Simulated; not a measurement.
# Ni2F12Zr, PBE: a self-consistent calculation at fixed positions

Program: an electronic-structure code (development build), plane waves with its own PAW datasets. The cell is a known structure type with other elements put in, then strained and with its atoms displaced. It was generated, and needn't be a real material.

## Input

Lengths are in Å, energies in eV and positions fractional. Keys for the starting density, mixing and convergence are left out.

```yaml
crystal:
  lattice:
    - [4.985859, -0.00181, -0.075392]
    - [-0.00181, 4.948809, 0.016327]
    - [-0.126599, 0.027416, 8.163441]
  atoms:
    - { symbol: Ni, position: [0.005337, 0.500672, 0.27473] }
    - { symbol: Ni, position: [0.509901, 0.987654, 0.720183] }
    - { symbol: F, position: [0.262534, 0.762948, 0.273895] }
    - { symbol: F, position: [0.757998, 0.732489, 0.721358] }
    - { symbol: F, position: [0.740899, 0.231393, 0.283184] }
    - { symbol: F, position: [0.249362, 0.258581, 0.714374] }
    - { symbol: F, position: [0.007183, 0.498951, 0.053435] }
    - { symbol: F, position: [0.511795, 0.008235, 0.942497] }
    - { symbol: F, position: [0.012089, 0.493152, 0.499076] }
    - { symbol: F, position: [0.500798, 0.009036, 0.500042] }
    - { symbol: Zr, position: [0.99452, 0.00863, 0.004242] }
    - { symbol: F, position: [0.259594, 0.222651, 0.276399] }
    - { symbol: F, position: [0.242378, 0.727066, 0.717257] }
    - { symbol: F, position: [0.728266, 0.759936, 0.281005] }
    - { symbol: F, position: [0.752689, 0.258416, 0.721402] }
kpoints:
  mp_grid: { grid: [4, 4, 3], shift: [0.5, 0.0, 0.0] }
magnetization:
  spin_polarized: false
scf:
  occupations: { method: fermi_dirac }
  lower_state_search: "off"
hamiltonian:
  pseudopotentials: { kind: paw }
  xc: pbe
basis:
  ecutwfc: 420
```

## Result

- Free energy: -25552.6697 eV per cell, -1703.5113 eV per atom (its zero depends on the PAW datasets)
- Energy extrapolated to zero smearing: -25552.6262 eV per cell
- Valence electrons: 132
- k-points at the start of the run: 24
- Spin: not polarised

Electrons near each atom are the smooth valence density's integral over a sphere (radii in Å: Ni 1.38, F 0.96, Zr 1.40). The spheres may overlap, only waves up to 11 Å⁻¹ are summed, and the values aren't ionic charges.

| Atom | Electrons |
|---|---|
| Ni 1 | 18.94 |
| Ni 2 | 19.33 |
| F 3 | 6.60 |
| F 4 | 6.63 |
| F 5 | 6.57 |
| F 6 | 6.58 |
| F 7 | 6.70 |
| F 8 | 6.69 |
| F 9 | 6.54 |
| F 10 | 6.57 |
| Zr 11 | 9.16 |
| F 12 | 6.58 |
| F 13 | 6.58 |
| F 14 | 6.56 |
| F 15 | 6.60 |

Long-wave Fourier components of the smooth valence density, as its integral over the cell times exp(-iG·r), in electrons:

| h k l | d, Å | Re | Im |
|---|---|---|---|
| 0 0 1 | 8.161 | -6.88 | -0.31 |
| 1 0 0 | 4.984 | 6.97 | 0.45 |
| 0 1 0 | 4.949 | 8.66 | -0.18 |
| 1 0 -1 | 4.313 | 10.2 | 32.2 |
| 0 1 1 | 4.244 | 6.11 | 28.8 |
| 0 1 -1 | 4.219 | 7.69 | -28.9 |
| 1 0 1 | 4.197 | 6.33 | -30.6 |
| 0 0 2 | 4.080 | -44.6 | -1.81 |
| 1 -1 0 | 3.513 | -44.9 | 3.72 |
| 1 1 0 | 3.511 | -44.9 | 1.35 |
| 1 -1 -1 | 3.258 | 12.3 | 0.02 |
| 1 1 -1 | 3.245 | 12.6 | 0.31 |
| 1 0 -2 | 3.206 | 8.58 | -1.20 |
| 1 1 1 | 3.205 | 10.4 | 0.01 |

This state isn't known to be the ground state.
